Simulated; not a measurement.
# CoPtO3, r2SCAN +U: a self-consistent calculation at fixed positions

Program: an electronic-structure code (development build), plane waves with its own PAW datasets. The cell is a known structure type with other elements put in, then strained and with its atoms displaced. It was generated, and needn't be a real material.

## Input

Lengths are in Å, energies in eV and positions fractional. Keys for the starting density, mixing and convergence are left out.

```yaml
crystal:
  lattice:
    - [3.594877, 0.026983, -0.032658]
    - [0.026983, 3.453562, 0.085173]
    - [-0.032658, 0.085173, 3.440637]
  atoms:
    - { symbol: Co, position: [0.506997, 0.478084, 0.49102] }
    - { symbol: Pt, position: [0.979658, 0.011577, 0.023376] }
    - { symbol: O, position: [0.444039, 0.493421, 0.027569] }
    - { symbol: O, position: [0.019136, 0.530558, 0.526739] }
    - { symbol: O, position: [0.487528, 0.998967, 0.497625] }
kpoints:
  mp_grid: { grid: [5, 5, 5], shift: [0.0, 0.5, 0.5] }
magnetization:
  spin_polarized: true
scf:
  occupations: { method: fermi_dirac }
hamiltonian:
  pseudopotentials: { kind: paw }
  xc: r2scan
  hubbard:
    projectors: all-electron-ortho-atomic
    sites: [{ species: Co, l: d, u_eff: 6.42 }]
basis:
  ecutwfc: 500
```

## Result

- Free energy: -19360.9716 eV per cell, -3872.1943 eV per atom (its zero depends on the PAW datasets)
- Energy extrapolated to zero smearing: -19360.9245 eV per cell
- Valence electrons: 53
- k-points at the start of the run: 63
- Spin: collinear
- Total spin moment of the cell: about 1.9 μB

Electrons near each atom are the smooth valence density's integral over a sphere (radii in Å: Co 1.39, Pt 1.40, O 0.95). The spheres may overlap, only waves up to 11 Å⁻¹ are summed, and the values aren't ionic charges. The spin moments are the program's own, from other spheres that don't overlap.

| Atom | Electrons | Spin moment, μB |
|---|---|---|
| Co 1 | 20.17 | 0.01 |
| Pt 2 | 16.60 | 0.90 |
| O 3 | 5.90 | 0.32 |
| O 4 | 5.76 | 0.18 |
| O 5 | 5.86 | 0.32 |

Eigenvalues of the Hubbard occupation matrices (spin up; spin down):

- Co 1 3d: 0.29 0.33 0.99 0.99 0.99; 0.32 0.36 0.97 0.98 0.98

Long-wave Fourier components of the smooth valence density, as its integral over the cell times exp(-iG·r), in electrons:

| h k l | d, Å | Re | Im |
|---|---|---|---|
| 1 0 0 | 3.594 | -5.75 | -0.47 |
| 0 1 0 | 3.450 | -5.74 | -1.95 |
| 0 0 1 | 3.437 | -6.04 | -2.60 |
| 1 1 0 | 2.509 | 16.2 | 3.90 |
| 1 0 -1 | 2.508 | 16.5 | -0.59 |
| 0 1 1 | 2.498 | 15.6 | -0.68 |
| 1 -1 0 | 2.469 | 15.6 | 0.35 |
| 1 0 1 | 2.461 | 16.3 | 0.73 |
| 0 1 -1 | 2.377 | 15.6 | 0.66 |
| 1 -1 -1 | 2.053 | 5.77 | 7.02 |
| 1 1 1 | 2.049 | 5.98 | -2.56 |
| 1 1 -1 | 2.005 | 5.42 | 2.36 |
| 1 -1 1 | 1.961 | 5.73 | 1.87 |
| 2 0 0 | 1.797 | 20.8 | 2.06 |

This state isn't known to be the ground state.
